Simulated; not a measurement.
# BaAg2S2MnSb2O6, a composed functional: a self-consistent calculation at fixed positions

Program: an electronic-structure code (development build), plane waves with its own PAW datasets. The cell is a stack of two films. It was generated, and needn't be a real material.

## Input

Lengths are in Å, energies in eV and positions fractional. Keys for the starting density, mixing and convergence are left out.

```yaml
crystal:
  lattice:
    - [4.332292, 0.043316, -0.076705]
    - [0.059361, 6.46887, -0.033556]
    - [-0.146541, -0.046779, 8.871438]
  atoms:
    - { symbol: Ba, position: [0.099879, 0.608304, 0.243327] }
    - { symbol: Ag, position: [0.560222, 0.246169, 0.396961] }
    - { symbol: Ag, position: [0.579243, 0.987013, 0.088323] }
    - { symbol: S, position: [0.574335, 0.84669, 0.410796] }
    - { symbol: S, position: [0.577701, 0.342835, 0.089568] }
    - { symbol: Mn, position: [0.740383, 0.247751, 0.74773] }
    - { symbol: Sb, position: [0.22302, 0.76015, 0.582907] }
    - { symbol: Sb, position: [0.212283, 0.763915, 0.871239] }
    - { symbol: O, position: [0.962902, 0.590752, 0.72776] }
    - { symbol: O, position: [0.968947, 0.07811, 0.901472] }
    - { symbol: O, position: [0.979012, 0.085324, 0.579969] }
    - { symbol: O, position: [0.44825, 0.451905, 0.582465] }
    - { symbol: O, position: [0.474582, 0.89123, 0.73455] }
    - { symbol: O, position: [0.454679, 0.420248, 0.896309] }
kpoints:
  mp_grid: { grid: [4, 3, 2], shift: [0.5, 0.5, 0.0] }
magnetization:
  spin_polarized: false
scf:
  occupations: { method: gaussian, width: 0.0488 }
  lower_state_search: "off"
hamiltonian:
  pseudopotentials: { kind: paw }
  xc: { exchange: b88, correlation: pbe }
total_charge: 2
basis:
  ecutwfc: 420
```

## Result

- Free energy: -43334.9928 eV per cell, -3095.3566 eV per atom (its zero depends on the PAW datasets)
- Energy extrapolated to zero smearing: -43334.9796 eV per cell
- Valence electrons: 139
- k-points at the start of the run: 12
- Spin: not polarised

Electrons near each atom are the smooth valence density's integral over a sphere (radii in Å: Ba 1.40, Ag 1.40, S 1.32, Mn 1.40, Sb 1.40, O 0.95). The spheres may overlap, only waves up to 11 Å⁻¹ are summed, and the values aren't ionic charges.

| Atom | Electrons |
|---|---|
| Ba 1 | 7.36 |
| Ag 2 | 17.87 |
| Ag 3 | 17.95 |
| S 4 | 5.34 |
| S 5 | 5.39 |
| Mn 6 | 13.95 |
| Sb 7 | 13.52 |
| Sb 8 | 13.42 |
| O 9 | 5.59 |
| O 10 | 5.43 |
| O 11 | 5.37 |
| O 12 | 5.46 |
| O 13 | 5.76 |
| O 14 | 5.47 |

Long-wave Fourier components of the smooth valence density, as its integral over the cell times exp(-iG·r), in electrons:

| h k l | d, Å | Re | Im |
|---|---|---|---|
| 0 0 1 | 8.867 | -3.58 | 20.5 |
| 0 1 0 | 6.468 | 13.0 | -2.27 |
| 0 1 -1 | 5.250 | 17.8 | 8.04 |
| 0 1 1 | 5.201 | 1.96 | 1.76 |
| 0 0 2 | 4.434 | 0.26 | 0.25 |
| 1 0 0 | 4.330 | -26.3 | 2.58 |
| 1 0 -1 | 3.944 | -6.85 | -12.8 |
| 1 0 1 | 3.840 | 7.19 | 19.9 |
| 0 1 -2 | 3.674 | 0.19 | 7.91 |
| 0 1 2 | 3.640 | 21.0 | -6.71 |
| 1 1 0 | 3.630 | 30.4 | 27.5 |
| 1 -1 0 | 3.567 | -42.3 | -7.14 |
| 1 1 -1 | 3.400 | -24.1 | -30.2 |
| 1 -1 -1 | 3.335 | -1.38 | 17.0 |

This state isn't known to be the ground state.
